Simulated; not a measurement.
# HfRb2F6, a composed functional: a self-consistent calculation at fixed positions

Program: an electronic-structure code (development build), plane waves with its own PAW datasets. The cell is a known structure type with other elements put in, at an estimated volume. It was generated, and needn't be a real material.

## Input

Lengths are in Å, energies in eV and positions fractional. Keys for the starting density, mixing and convergence are left out.

```yaml
crystal:
  lattice:
    - [3.192693, 5.529905, 0.0]
    - [-3.192693, 5.529905, 0.0]
    - [0.0, 0.0, 4.99639]
  atoms:
    - { symbol: Hf, position: [0.0, 0.0, 0.0] }
    - { symbol: Rb, position: [0.3333, 0.3334, 0.692] }
    - { symbol: Rb, position: [0.6667, 0.6666, 0.308] }
    - { symbol: F, position: [0.16, 0.68, 0.198] }
    - { symbol: F, position: [0.16, 0.16, 0.198] }
    - { symbol: F, position: [0.68, 0.16, 0.198] }
    - { symbol: F, position: [0.84, 0.32, 0.802] }
    - { symbol: F, position: [0.32, 0.84, 0.802] }
    - { symbol: F, position: [0.84, 0.84, 0.802] }
kpoints:
  mp_grid: { grid: [3, 3, 4], shift: [0.0, 0.0, 0.5] }
magnetization:
  spin_polarized: false
scf:
  occupations: { method: gaussian, width: 0.2325 }
  lower_state_search: "off"
hamiltonian:
  pseudopotentials: { kind: paw }
  xc: { exchange: { pbe: 0.11, slater: 0.89 }, correlation: pbe }
basis:
  ecutwfc: 420
```

## Result

- Free energy: -26451.7198 eV per cell, -2939.0800 eV per atom (its zero depends on the PAW datasets)
- Energy extrapolated to zero smearing: -26451.7198 eV per cell
- Valence electrons: 86
- k-points at the start of the run: 12
- Spin: not polarised

Electrons near each atom are the smooth valence density's integral over a sphere (radii in Å: Hf 1.40, Rb 1.40, F 0.96). The spheres may overlap, only waves up to 11 Å⁻¹ are summed, and the values aren't ionic charges.

| Atom | Electrons |
|---|---|
| Hf 1 | 24.48 |
| Rb 2 | 7.42 |
| Rb 3 | 7.42 |
| F 4 | 6.68 |
| F 5 | 6.68 |
| F 6 | 6.68 |
| F 7 | 6.68 |
| F 8 | 6.68 |
| F 9 | 6.68 |

Long-wave Fourier components of the smooth valence density, as its integral over the cell times exp(-iG·r), in electrons:

| h k l | d, Å | Re | Im |
|---|---|---|---|
| 0 1 0 | 5.530 | 24.0 | 0.00 |
| 1 1 0 | 5.530 | 24.0 | 0.00 |
| 1 0 0 | 5.530 | 24.0 | 0.00 |
| 0 0 1 | 4.996 | 29.7 | 0.00 |
| 0 1 1 | 3.707 | 23.2 | 0.00 |
| 0 1 -1 | 3.707 | 24.2 | 0.00 |
| 1 1 1 | 3.707 | 24.2 | 0.00 |
| 1 1 -1 | 3.707 | 23.2 | 0.00 |
| 1 0 1 | 3.707 | 23.2 | 0.00 |
| 1 0 -1 | 3.707 | 24.2 | 0.00 |
| 1 2 0 | 3.193 | 15.7 | 0.00 |
| 1 -1 0 | 3.193 | 15.7 | 0.00 |
| 2 1 0 | 3.193 | 15.7 | 0.00 |
| 0 2 0 | 2.765 | -2.96 | 0.00 |

This state isn't known to be the ground state.
